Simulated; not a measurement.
# O2ErRb, HSE06: a self-consistent calculation at fixed positions

Program: an electronic-structure code (development build), plane waves with its own PAW datasets. The cell matches entry 1528050 of the Crystallography Open Database, at 0.990 times its volume per atom.

## Input

Lengths are in Å, energies in eV and positions fractional. Keys for the starting density, mixing and convergence are left out.

```yaml
crystal:
  lattice:
    - [3.438481, 0.0, 0.0]
    - [-1.719241, 2.977814, 0.0]
    - [-1.719241, 0.992605, 6.445079]
  atoms:
    - { symbol: O, position: [0.223, 0.777, 0.669] }
    - { symbol: O, position: [0.777, 0.223, 0.331] }
    - { symbol: Er, position: [0.5, 0.5, 0.5], spin: 3.0 }
    - { symbol: Rb, position: [0.0, 0.0, 0.0] }
kpoints:
  mp_grid: { grid: [4, 4, 2], shift: [0, 0, 0] }
magnetization:
  spin_polarized: true
scf:
  occupations: { method: fermi_dirac, width: 0.0507 }
hamiltonian:
  pseudopotentials: { kind: paw }
  xc: hse06
basis:
  ecutwfc: 420
```

## Result

The hybrid ran on the mesh above. Its free energy and density were then corrected to a 6×6×3 mesh, by adding the change that a PBE run showed between the two meshes.

- Free energy: -16497.3620 eV per cell, -4124.3405 eV per atom (its zero depends on the PAW datasets)
- Valence electrons: 43
- k-points at the start of the run: 14
- Spin: collinear
- Total spin moment of the cell: about 3.0 μB

Electrons near each atom are the smooth valence density's integral over a sphere (radii in Å: O 0.95, Er 1.40, Rb 1.40). The spheres may overlap, only waves up to 11 Å⁻¹ are summed, and the values aren't ionic charges. The spin moments are the program's own, from other spheres that don't overlap.

| Atom | Electrons | Spin moment, μB |
|---|---|---|
| O 1 | 5.74 | 0.00 |
| O 2 | 5.74 | 0.00 |
| Er 3 | 20.04 | 2.97 |
| Rb 4 | 7.52 | 0.00 |

Long-wave Fourier components of the smooth valence density, as its integral over the cell times exp(-iG·r), in electrons:

| h k l | d, Å | Re | Im |
|---|---|---|---|
| 0 0 1 | 6.445 | -17.9 | 0.00 |
| 0 0 2 | 3.223 | 14.5 | 0.00 |
| 0 1 0 | 2.943 | -8.56 | 0.00 |
| 1 0 0 | 2.943 | -8.56 | 0.00 |
| 1 -1 -1 | 2.943 | -8.56 | 0.00 |
| 0 1 1 | 2.846 | 9.36 | 0.00 |
| 1 0 -1 | 2.846 | 9.36 | 0.00 |
| 1 -1 0 | 2.846 | 9.36 | 0.00 |
| 0 1 -1 | 2.535 | 22.4 | 0.00 |
| 1 -1 -2 | 2.535 | 22.4 | 0.00 |
| 1 0 1 | 2.535 | 22.4 | 0.00 |
| 0 1 2 | 2.359 | -3.62 | 0.00 |
| 1 0 -2 | 2.359 | -3.62 | 0.00 |
| 1 -1 1 | 2.359 | -3.62 | 0.00 |

This state isn't known to be the ground state. A hybrid can settle in a wrong state on a partly filled d or f shell, so these values are doubtful.
